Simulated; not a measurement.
# Ga4Nb4, PBE: a self-consistent calculation at fixed positions

Program: an electronic-structure code (development build), plane waves with its own PAW datasets. The cell is a known structure type with other elements put in, at an estimated volume. It was generated, and needn't be a real material.

## Input

Lengths are in Å, energies in eV and positions fractional. Keys for the starting density, mixing and convergence are left out.

```yaml
crystal:
  lattice:
    - [1.779941, 3.082945, 0.0]
    - [-1.779941, 3.082945, 0.0]
    - [0.0, 0.0, 11.996314]
  atoms:
    - { symbol: Ga, position: [0.0, 0.0, 0.0] }
    - { symbol: Ga, position: [0.0, 0.0, 0.5] }
    - { symbol: Ga, position: [0.3333, 0.3334, 0.75] }
    - { symbol: Ga, position: [0.6666, 0.6667, 0.25] }
    - { symbol: Nb, position: [0.3333, 0.3334, 0.125] }
    - { symbol: Nb, position: [0.6666, 0.6667, 0.625] }
    - { symbol: Nb, position: [0.3333, 0.3334, 0.375] }
    - { symbol: Nb, position: [0.6667, 0.6667, 0.875] }
kpoints:
  mp_grid: { grid: [6, 6, 2], shift: [0.0, 0.0, 0.5] }
magnetization:
  spin_polarized: false
scf:
  occupations: { method: cold, width: 0.0343 }
  lower_state_search: "off"
hamiltonian:
  pseudopotentials: { kind: paw }
  xc: pbe
basis:
  ecutwfc: 420
```

## Result

- Free energy: -33339.1285 eV per cell, -4167.3911 eV per atom (its zero depends on the PAW datasets)
- Energy extrapolated to zero smearing: -33339.1285 eV per cell
- Valence electrons: 104
- k-points at the start of the run: 36
- Spin: not polarised

Electrons near each atom are the smooth valence density's integral over a sphere (radii in Å: Ga 1.40, Nb 1.40). The spheres may overlap, only waves up to 11 Å⁻¹ are summed, and the values aren't ionic charges.

| Atom | Electrons |
|---|---|
| Ga 1 | 12.76 |
| Ga 2 | 12.76 |
| Ga 3 | 12.73 |
| Ga 4 | 12.73 |
| Nb 5 | 11.58 |
| Nb 6 | 11.58 |
| Nb 7 | 11.58 |
| Nb 8 | 11.58 |

Long-wave Fourier components of the smooth valence density, as its integral over the cell times exp(-iG·r), in electrons:

| h k l | d, Å | Re | Im |
|---|---|---|---|
| 0 0 2 | 5.998 | -0.05 | 0.00 |
| 0 1 0 | 3.083 | -4.81 | 0.01 |
| 1 0 0 | 3.083 | -4.81 | -0.01 |
| 1 1 0 | 3.083 | -4.80 | 0.00 |
| 0 0 4 | 2.999 | 9.65 | 0.00 |
| 0 1 1 | 2.986 | -0.85 | 0.00 |
| 0 1 -1 | 2.986 | 0.85 | 0.00 |
| 1 0 1 | 2.986 | -0.85 | 0.00 |
| 1 0 -1 | 2.986 | 0.86 | 0.00 |
| 1 1 1 | 2.986 | 0.85 | 0.00 |
| 1 1 -1 | 2.986 | -0.85 | 0.00 |
| 0 1 2 | 2.742 | 26.0 | 0.00 |
| 0 1 -2 | 2.742 | 26.0 | 0.00 |
| 1 0 2 | 2.742 | 26.0 | 0.01 |

This state isn't known to be the ground state.
